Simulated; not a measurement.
# Na5FeO6, r2SCAN: a self-consistent calculation at fixed positions

Program: an electronic-structure code (development build), plane waves with its own PAW datasets. The cell is a known structure type with other elements put in, at an estimated volume. It was generated, and needn't be a real material.

## Input

Lengths are in Å, energies in eV and positions fractional. Keys for the starting density, mixing and convergence are left out.

```yaml
crystal:
  lattice:
    - [2.86077, 4.391674, 0.0]
    - [2.86077, -4.391674, 0.0]
    - [2.022391, 0.0, -5.265754]
  atoms:
    - { symbol: Na, position: [0.6667, 0.3333, 0.0] }
    - { symbol: Na, position: [0.3333, 0.6667, 0.0] }
    - { symbol: Na, position: [0.8263, 0.1737, 0.5] }
    - { symbol: Na, position: [0.1737, 0.8263, 0.5] }
    - { symbol: Na, position: [0.5, 0.5, 0.5] }
    - { symbol: Fe, position: [0.0, 0.0, 0.0] }
    - { symbol: O, position: [0.6552, 0.9306, 0.2129] }
    - { symbol: O, position: [0.0694, 0.3448, 0.7871] }
    - { symbol: O, position: [0.3448, 0.0694, 0.7871] }
    - { symbol: O, position: [0.9306, 0.6552, 0.2129] }
    - { symbol: O, position: [0.7974, 0.7974, 0.7994] }
    - { symbol: O, position: [0.2026, 0.2026, 0.2006] }
kpoints:
  mp_grid: { grid: [4, 4, 4], shift: [0.0, 0.0, 0.0] }
magnetization:
  spin_polarized: false
scf:
  occupations: { method: fermi_dirac }
  lower_state_search: "off"
hamiltonian:
  pseudopotentials: { kind: paw }
  xc: r2scan
basis:
  ecutwfc: 500
```

## Result

- Free energy: -15338.9763 eV per cell, -1278.2480 eV per atom (its zero depends on the PAW datasets)
- Energy extrapolated to zero smearing: -15338.7541 eV per cell
- Valence electrons: 97
- k-points at the start of the run: 24
- Spin: not polarised

Electrons near each atom are the smooth valence density's integral over a sphere (radii in Å: Na 1.40, Fe 1.40, O 0.95). The spheres may overlap, only waves up to 11 Å⁻¹ are summed, and the values aren't ionic charges.

| Atom | Electrons |
|---|---|
| Na 1 | 8.73 |
| Na 2 | 8.73 |
| Na 3 | 8.52 |
| Na 4 | 8.52 |
| Na 5 | 8.59 |
| Fe 6 | 17.66 |
| O 7 | 5.64 |
| O 8 | 5.64 |
| O 9 | 5.64 |
| O 10 | 5.64 |
| O 11 | 5.61 |
| O 12 | 5.61 |

Long-wave Fourier components of the smooth valence density, as its integral over the cell times exp(-iG·r), in electrons:

| h k l | d, Å | Re | Im |
|---|---|---|---|
| 0 0 1 | 5.266 | 14.6 | 0.00 |
| 0 1 0 | 4.564 | 12.0 | 0.00 |
| 1 0 0 | 4.564 | 12.0 | 0.00 |
| 1 -1 0 | 4.392 | 11.7 | 0.00 |
| 0 1 1 | 4.131 | 10.9 | 0.00 |
| 1 0 1 | 4.131 | 10.9 | 0.00 |
| 1 -1 1 | 3.373 | 7.99 | 0.00 |
| 1 -1 -1 | 3.373 | 7.99 | 0.00 |
| 0 1 -1 | 3.021 | 3.64 | 0.00 |
| 1 0 -1 | 3.021 | 3.64 | 0.00 |
| 1 1 1 | 2.825 | 2.58 | 0.00 |
| 1 1 0 | 2.671 | 21.0 | 0.00 |
| 1 0 2 | 2.660 | -1.04 | 0.00 |
| 0 1 2 | 2.660 | -1.04 | 0.00 |

This state isn't known to be the ground state.
